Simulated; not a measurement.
# Pt2H2Rb2, B3LYP: a self-consistent calculation at fixed positions

Program: an electronic-structure code (development build), plane waves with its own PAW datasets. The cell is a known structure type with other elements put in, then strained and with its atoms displaced. It was generated, and needn't be a real material.

## Input

Lengths are in Å, energies in eV and positions fractional. Keys for the starting density, mixing and convergence are left out.

```yaml
crystal:
  lattice:
    - [4.068763, -0.024718, -0.014384]
    - [-0.024718, 4.175344, 0.003362]
    - [-0.027806, 0.006498, 7.756816]
  atoms:
    - { symbol: Pt, position: [0.028625, 0.502338, 0.19473] }
    - { symbol: Pt, position: [0.520886, 0.033627, 0.805442] }
    - { symbol: H, position: [0.980487, 0.992221, 0.972358] }
    - { symbol: H, position: [0.540469, 0.486806, 0.023556] }
    - { symbol: Rb, position: [0.012353, 0.492885, 0.705016] }
    - { symbol: Rb, position: [0.506752, 0.981406, 0.306155] }
kpoints:
  mp_grid: { grid: [3, 3, 2], shift: [0, 0, 0] }
magnetization:
  spin_polarized: false
scf:
  occupations: { method: fermi_dirac }
hamiltonian:
  pseudopotentials: { kind: paw }
  xc: b3lyp
basis:
  ecutwfc: 420
```

## Result

The hybrid ran on the mesh above. Its free energy and density were then corrected to a 5×4×3 mesh, by adding the change that a BLYP run showed between the two meshes.

- Free energy: -31658.9445 eV per cell, -5276.4908 eV per atom (its zero depends on the PAW datasets)
- Valence electrons: 56
- k-points at the start of the run: 10
- Spin: not polarised

Electrons near each atom are the smooth valence density's integral over a sphere (radii in Å: Pt 1.40, H 0.66, Rb 1.40). The spheres may overlap, only waves up to 11 Å⁻¹ are summed, and the values aren't ionic charges.

| Atom | Electrons |
|---|---|
| Pt 1 | 16.82 |
| Pt 2 | 16.83 |
| H 3 | 0.47 |
| H 4 | 0.46 |
| Rb 5 | 7.57 |
| Rb 6 | 7.55 |

Long-wave Fourier components of the smooth valence density, as its integral over the cell times exp(-iG·r), in electrons:

| h k l | d, Å | Re | Im |
|---|---|---|---|
| 0 0 1 | 7.757 | 8.45 | 0.18 |
| 0 1 0 | 4.175 | -0.34 | -2.30 |
| 1 0 0 | 4.069 | -0.08 | -0.50 |
| 0 0 2 | 3.878 | -27.9 | 0.68 |
| 0 1 1 | 3.679 | 3.06 | 13.2 |
| 0 1 -1 | 3.674 | -3.89 | -15.3 |
| 1 0 -1 | 3.614 | 3.46 | 13.8 |
| 1 0 1 | 3.592 | -2.83 | -13.6 |
| 1 -1 0 | 2.931 | -28.1 | 1.90 |
| 1 1 0 | 2.897 | -27.1 | 5.52 |
| 0 1 2 | 2.844 | 1.59 | 19.4 |
| 0 1 -2 | 2.839 | -0.54 | -16.7 |
| 1 0 -2 | 2.817 | 1.98 | 17.8 |
| 1 0 2 | 2.797 | -2.52 | -16.3 |

This state isn't known to be the ground state.
